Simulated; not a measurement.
# LaSiCu2S4, r2SCAN: a self-consistent calculation at fixed positions

Program: an electronic-structure code (development build), plane waves with its own PAW datasets. The cell is a known structure type with other elements put in, at an estimated volume. It was generated, and needn't be a real material.

## Input

Lengths are in Å, energies in eV and positions fractional. Keys for the starting density, mixing and convergence are left out.

```yaml
crystal:
  lattice:
    - [0.0, 5.571134, 0.0]
    - [5.571134, 0.0, 0.0]
    - [2.785567, 2.785567, -5.458534]
  atoms:
    - { symbol: La, position: [0.0, 0.0, 0.0] }
    - { symbol: Si, position: [0.5, 0.5, 0.0] }
    - { symbol: Cu, position: [0.75, 0.25, 0.5] }
    - { symbol: Cu, position: [0.25, 0.75, 0.5] }
    - { symbol: S, position: [0.3931, 0.3931, 0.7534] }
    - { symbol: S, position: [0.6069, 0.1465, 0.2466] }
    - { symbol: S, position: [0.8535, 0.8535, 0.7534] }
    - { symbol: S, position: [0.1465, 0.6069, 0.2466] }
kpoints:
  mp_grid: { grid: [4, 4, 4], shift: [0.0, 0.0, 0.0] }
magnetization:
  spin_polarized: false
scf:
  occupations: { method: fermi_dirac }
  lower_state_search: "off"
hamiltonian:
  pseudopotentials: { kind: paw }
  xc: r2scan
basis:
  ecutwfc: 500
```

## Result

- Free energy: -23794.5599 eV per cell, -2974.3200 eV per atom (its zero depends on the PAW datasets)
- Energy extrapolated to zero smearing: -23794.5255 eV per cell
- Valence electrons: 77
- k-points at the start of the run: 13
- Spin: not polarised

Electrons near each atom are the smooth valence density's integral over a sphere (radii in Å: La 1.40, Si 1.40, Cu 1.40, S 1.32). The spheres may overlap, only waves up to 11 Å⁻¹ are summed, and the values aren't ionic charges.

| Atom | Electrons |
|---|---|
| La 1 | 8.54 |
| Si 2 | 3.51 |
| Cu 3 | 18.45 |
| Cu 4 | 18.45 |
| S 5 | 5.56 |
| S 6 | 5.56 |
| S 7 | 5.56 |
| S 8 | 5.56 |

Long-wave Fourier components of the smooth valence density, as its integral over the cell times exp(-iG·r), in electrons:

| h k l | d, Å | Re | Im |
|---|---|---|---|
| 0 0 1 | 5.458 | -23.9 | 0.00 |
| 0 1 0 | 4.962 | 3.32 | 0.00 |
| 0 1 1 | 4.962 | 3.32 | 0.00 |
| 1 0 0 | 4.962 | 3.32 | 0.00 |
| 1 0 1 | 4.962 | 3.32 | 0.00 |
| 1 1 1 | 3.939 | -24.3 | 0.00 |
| 1 -1 0 | 3.939 | -24.3 | 0.00 |
| 1 1 0 | 3.194 | 35.6 | 11.7 |
| 1 1 2 | 3.194 | 35.6 | -11.7 |
| 1 -1 1 | 3.194 | 35.6 | 11.7 |
| 1 -1 -1 | 3.194 | 35.6 | -11.7 |
| 0 1 2 | 3.047 | 4.12 | 0.00 |
| 0 1 -1 | 3.047 | 4.12 | 0.00 |
| 1 0 2 | 3.047 | 4.12 | 0.00 |

This state isn't known to be the ground state.
